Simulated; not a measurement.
# Cu2Rh2S4, PBE with spin-orbit coupling: a self-consistent calculation at fixed positions

Program: an electronic-structure code (development build), plane waves with its own PAW datasets. The cell is a known structure type with other elements put in, at an estimated volume. It was generated, and needn't be a real material.

## Input

Lengths are in Å, energies in eV and positions fractional. Keys for the starting density, mixing and convergence are left out.

```yaml
crystal:
  lattice:
    - [0.0, 5.28701701, 0.0]
    - [5.28701701, 0.0, 0.0]
    - [2.64350851, 2.64350851, -5.19621007]
  atoms:
    - { symbol: Cu, position: [0.0, 0.0, 0.0], spin: 1, spin_axis: [0.0, 1.0, 0.0] }
    - { symbol: Cu, position: [0.75, 0.25, 0.5], spin: 1, spin_axis: [0.0, 1.0, 0.0] }
    - { symbol: Rh, position: [0.5, 0.5, 0.0], spin: 1, spin_axis: [0.0, 1.0, 0.0] }
    - { symbol: Rh, position: [0.25, 0.75, 0.5], spin: 1, spin_axis: [0.0, 1.0, 0.0] }
    - { symbol: S, position: [0.375, 0.395, 0.75] }
    - { symbol: S, position: [0.605, 0.125, 0.25] }
    - { symbol: S, position: [0.875, 0.855, 0.75] }
    - { symbol: S, position: [0.145, 0.625, 0.25] }
kpoints:
  mp_grid: { grid: [4, 4, 4], shift: [0.0, 0.0, 0.0] }
magnetization:
  noncollinear: true
  spin_orbit: true
scf:
  occupations: { method: fermi_dirac, width: 0.0145 }
hamiltonian:
  pseudopotentials: { kind: paw_fr }
  xc: pbe
basis:
  ecutwfc: 420
```

## Result

The moments were held by a constraint that the input above leaves out: spin_locking {"lock_directions": true}.

- Free energy: -29670.2250 eV per cell, -3708.7781 eV per atom (its zero depends on the PAW datasets)
- Energy extrapolated to zero smearing: -29670.2222 eV per cell
- Valence electrons: 96
- k-points at the start of the run: 26
- Spin: spinor wavefunctions, with every site's spin moment under 0.01 μB

Electrons near each atom are the smooth valence density's integral over a sphere (radii in Å: Cu 1.40, Rh 1.40, S 1.32). The spheres may overlap, only waves up to 11 Å⁻¹ are summed, and the values aren't ionic charges.

| Atom | Electrons |
|---|---|
| Cu 1 | 18.64 |
| Cu 2 | 18.64 |
| Rh 3 | 16.73 |
| Rh 4 | 16.73 |
| S 5 | 5.64 |
| S 6 | 5.64 |
| S 7 | 5.64 |
| S 8 | 5.64 |

Long-wave Fourier components of the smooth valence density, as its integral over the cell times exp(-iG·r), in electrons:

| h k l | d, Å | Re | Im |
|---|---|---|---|
| 0 1 0 | 4.712 | 2.23 | -2.23 |
| 0 1 1 | 4.712 | 2.23 | 2.23 |
| 1 0 0 | 4.712 | 2.23 | 2.23 |
| 1 0 1 | 4.712 | 2.23 | -2.23 |
| 1 1 2 | 3.035 | 50.7 | -10.4 |
| 1 -1 1 | 3.035 | 50.7 | 10.4 |
| 1 -1 -1 | 3.035 | 50.7 | -10.4 |
| 1 1 0 | 3.035 | 50.7 | 10.4 |
| 0 1 2 | 2.898 | 4.42 | -4.42 |
| 0 1 -1 | 2.898 | 4.42 | 4.42 |
| 1 0 2 | 2.898 | 4.42 | 4.42 |
| 1 0 -1 | 2.898 | 4.42 | -4.42 |
| 0 2 1 | 2.643 | 38.4 | 0.00 |
| 2 0 1 | 2.643 | 38.4 | 0.00 |
